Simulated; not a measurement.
# Si2SmAg2, r2SCAN: a self-consistent calculation at fixed positions

Program: an electronic-structure code (development build), plane waves with its own PAW datasets. The cell is strained, with displaced atoms. It was generated, and needn't be a real material.

## Input

Lengths are in Å, energies in eV and positions fractional. Keys for the starting density, mixing and convergence are left out.

```yaml
crystal:
  lattice:
    - [-0.00207, 4.295934, 0.009368]
    - [4.30952, -0.00207, 0.124302]
    - [1.99436, 2.134921, -5.394587]
  atoms:
    - { symbol: Si, position: [0.389961, 0.369779, 0.266331] }
    - { symbol: Si, position: [0.626766, 0.644469, 0.75501] }
    - { symbol: Sm, position: [0.974026, 0.006023, 0.017351] }
    - { symbol: Ag, position: [0.74107, 0.257507, 0.482078] }
    - { symbol: Ag, position: [0.23603, 0.746913, 0.505115] }
kpoints:
  mp_grid: { grid: [5, 5, 4], shift: [0.0, 0.5, 0.5] }
magnetization:
  spin_polarized: false
scf:
  occupations: { method: gaussian, width: 0.0443 }
  lower_state_search: standard
hamiltonian:
  pseudopotentials: { kind: paw }
  xc: r2scan
basis:
  ecutwfc: 500
```

## Result

- Free energy: -24740.2799 eV per cell, -4948.0560 eV per atom (its zero depends on the PAW datasets)
- Energy extrapolated to zero smearing: -24740.2763 eV per cell
- Valence electrons: 62
- k-points at the start of the run: 50
- Spin: not polarised

Electrons near each atom are the smooth valence density's integral over a sphere (radii in Å: Si 1.40, Sm 1.40, Ag 1.40). The spheres may overlap, only waves up to 11 Å⁻¹ are summed, and the values aren't ionic charges.

| Atom | Electrons |
|---|---|
| Si 1 | 3.49 |
| Si 2 | 3.28 |
| Sm 3 | 13.62 |
| Ag 4 | 18.35 |
| Ag 5 | 18.32 |

Long-wave Fourier components of the smooth valence density, as the integral over the cell of the density times exp(-iG·r), in electrons:

| h k l | d, Å | Re | Im |
|---|---|---|---|
| 0 0 1 | 5.455 | -20.5 | -2.73 |
| 0 1 0 | 4.085 | 7.37 | -0.28 |
| 1 0 0 | 4.003 | 8.30 | 1.98 |
| 1 0 1 | 3.991 | 9.99 | 1.10 |
| 0 1 1 | 3.927 | 6.64 | -1.30 |
| 1 -1 0 | 3.042 | -14.7 | -0.47 |
| 1 1 1 | 3.039 | -14.5 | -2.76 |
| 0 1 -1 | 2.861 | 12.3 | 0.48 |
| 1 0 -1 | 2.782 | 6.78 | 2.12 |
| 1 0 2 | 2.769 | 6.19 | -1.15 |
| 0 0 2 | 2.727 | 29.1 | 0.39 |
| 1 1 0 | 2.706 | 30.9 | 2.36 |
| 0 1 2 | 2.702 | 11.1 | -1.97 |
| 1 -1 1 | 2.701 | 30.4 | 3.65 |

This state isn't known to be the ground state. Spin polarisation was switched off, and a magnetic state may lie much lower.
